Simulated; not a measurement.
# Cu2Ti4S8, r2SCAN: a self-consistent calculation at fixed positions

Program: an electronic-structure code (development build), plane waves with its own PAW datasets. The cell is disordered. It was generated, and needn't be a real material.

## Input

Lengths are in Å, energies in eV and positions fractional. Keys for the starting density, mixing and convergence are left out.

```yaml
crystal:
  lattice:
    - [6.134619, -1.02035, -0.540624]
    - [-1.280042, 6.072961, -0.208795]
    - [-1.139036, -1.07401, 7.684112]
  atoms:
    - { symbol: Cu, position: [0.958395, 0.717161, 0.154147] }
    - { symbol: Cu, position: [0.29521, 0.183701, 0.289763] }
    - { symbol: Ti, position: [0.774481, 0.836674, 0.816671] }
    - { symbol: Ti, position: [0.291776, 0.740589, 0.492248] }
    - { symbol: Ti, position: [0.313618, 0.192859, 0.915254] }
    - { symbol: Ti, position: [0.330662, 0.709675, 0.974619] }
    - { symbol: S, position: [0.68835, 0.234615, 0.763483] }
    - { symbol: S, position: [0.418731, 0.397374, 0.625964] }
    - { symbol: S, position: [0.008515, 0.998195, 0.50856] }
    - { symbol: S, position: [0.039702, 0.38002, 0.6592] }
    - { symbol: S, position: [0.668945, 0.113371, 0.441445] }
    - { symbol: S, position: [0.619808, 0.722016, 0.298206] }
    - { symbol: S, position: [0.766998, 0.535313, 0.515867] }
    - { symbol: S, position: [0.876466, 0.268147, 0.074333] }
kpoints:
  mp_grid: { grid: [3, 3, 3], shift: [0.5, 0.5, 0.0] }
magnetization:
  spin_polarized: false
scf:
  occupations: { method: fermi_dirac }
  lower_state_search: "off"
hamiltonian:
  pseudopotentials: { kind: paw }
  xc: r2scan
basis:
  ecutwfc: 500
```

## Result

- Free energy: -30517.9083 eV per cell, -2179.8506 eV per atom (its zero depends on the PAW datasets)
- Energy extrapolated to zero smearing: -30517.6727 eV per cell
- Valence electrons: 134
- k-points at the start of the run: 14
- Spin: not polarised

Electrons near each atom are the smooth valence density's integral over a sphere (radii in Å: Cu 1.40, Ti 1.40, S 1.32). The spheres may overlap, only waves up to 11 Å⁻¹ are summed, and the values aren't ionic charges.

| Atom | Electrons |
|---|---|
| Cu 1 | 18.20 |
| Cu 2 | 18.14 |
| Ti 3 | 10.45 |
| Ti 4 | 10.41 |
| Ti 5 | 10.41 |
| Ti 6 | 10.42 |
| S 7 | 5.36 |
| S 8 | 5.42 |
| S 9 | 5.30 |
| S 10 | 5.46 |
| S 11 | 5.38 |
| S 12 | 5.31 |
| S 13 | 5.37 |
| S 14 | 5.11 |

Long-wave Fourier components of the smooth valence density, as the integral over the cell of the density times exp(-iG·r), in electrons:

| h k l | d, Å | Re | Im |
|---|---|---|---|
| 0 0 1 | 7.468 | 1.23 | -11.0 |
| 0 1 0 | 5.638 | 4.82 | 7.38 |
| 1 0 0 | 5.600 | 3.67 | -14.1 |
| 1 0 -1 | 5.223 | 18.9 | 8.59 |
| 1 -1 0 | 5.129 | 12.4 | -17.2 |
| 0 1 -1 | 5.101 | -4.24 | 11.2 |
| 1 -1 -1 | 4.314 | 23.7 | 1.01 |
| 1 -1 1 | 4.147 | -19.7 | -9.82 |
| 0 1 1 | 4.071 | 3.41 | 5.21 |
| 1 0 1 | 3.985 | -4.69 | -7.21 |
| 0 0 2 | 3.734 | -1.26 | 4.16 |
| 1 0 -2 | 3.597 | -14.8 | 14.7 |
| 0 1 -2 | 3.508 | -18.3 | -4.64 |
| 1 1 -1 | 3.482 | -9.46 | -5.73 |

This state isn't known to be the ground state.
